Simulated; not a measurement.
# B2Cr2Al, r2SCAN: a self-consistent calculation at fixed positions

Program: an electronic-structure code (development build), plane waves with its own PAW datasets. The cell is a crystal's, with a point defect. It was generated, and needn't be a real material.

## Input

Lengths are in Å, energies in eV and positions fractional. Keys for the starting density, mixing and convergence are left out.

```yaml
crystal:
  lattice:
    - [3.004532, 0.011926, -0.013584]
    - [1.479831, -5.60429, -0.074931]
    - [0.013723, -0.036594, -2.971552]
  atoms:
    - { symbol: B, position: [0.162244, 0.69504, 0.989994] }
    - { symbol: Cr, position: [0.875393, 0.286654, 0.99935] }
    - { symbol: Al, position: [0.484583, 0.000375, 0.492017] }
    - { symbol: B, position: [0.286633, 0.409976, 0.497076] }
    - { symbol: Cr, position: [0.726424, 0.590456, 0.495593] }
kpoints:
  mp_grid: { grid: [6, 3, 6], shift: [0.0, 0.0, 0.5] }
magnetization:
  spin_polarized: false
scf:
  occupations: { method: fermi_dirac, width: 0.0997 }
  lower_state_search: "off"
hamiltonian:
  pseudopotentials: { kind: paw }
  xc: r2scan
basis:
  ecutwfc: 500
```

## Result

- Free energy: -7615.5529 eV per cell, -1523.1106 eV per atom (its zero depends on the PAW datasets)
- Energy extrapolated to zero smearing: -7615.4904 eV per cell
- Valence electrons: 37
- k-points at the start of the run: 54
- Spin: not polarised

Electrons near each atom are the smooth valence density's integral over a sphere (radii in Å: B 1.15, Cr 1.40, Al 1.40). The spheres may overlap, only waves up to 11 Å⁻¹ are summed, and the values aren't ionic charges.

| Atom | Electrons |
|---|---|
| B 1 | 2.78 |
| Cr 2 | 14.13 |
| Al 3 | 2.43 |
| B 4 | 3.73 |
| Cr 5 | 15.12 |

Long-wave Fourier components of the smooth valence density, as the integral over the cell of the density times exp(-iG·r), in electrons:

| h k l | d, Å | Re | Im |
|---|---|---|---|
| 0 1 0 | 5.609 | -14.2 | -4.39 |
| 0 0 1 | 2.971 | -0.69 | -0.19 |
| 1 0 0 | 2.908 | 5.09 | 13.2 |
| 1 1 0 | 2.896 | 0.89 | -14.1 |
| 0 2 0 | 2.804 | -4.27 | -3.76 |
| 0 1 1 | 2.652 | 5.83 | -11.2 |
| 0 1 -1 | 2.599 | 5.59 | -11.4 |
| 1 -1 0 | 2.351 | -1.67 | -1.36 |
| 1 2 0 | 2.333 | -0.93 | 1.58 |
| 1 1 1 | 2.090 | 6.68 | 0.38 |
| 1 0 1 | 2.081 | 6.30 | -1.75 |
| 1 0 -1 | 2.075 | 5.91 | -1.86 |
| 0 2 1 | 2.065 | -9.67 | 8.17 |
| 1 1 -1 | 2.058 | 6.83 | 0.14 |

This state isn't known to be the ground state. Spin polarisation was switched off, and a magnetic state may lie much lower.
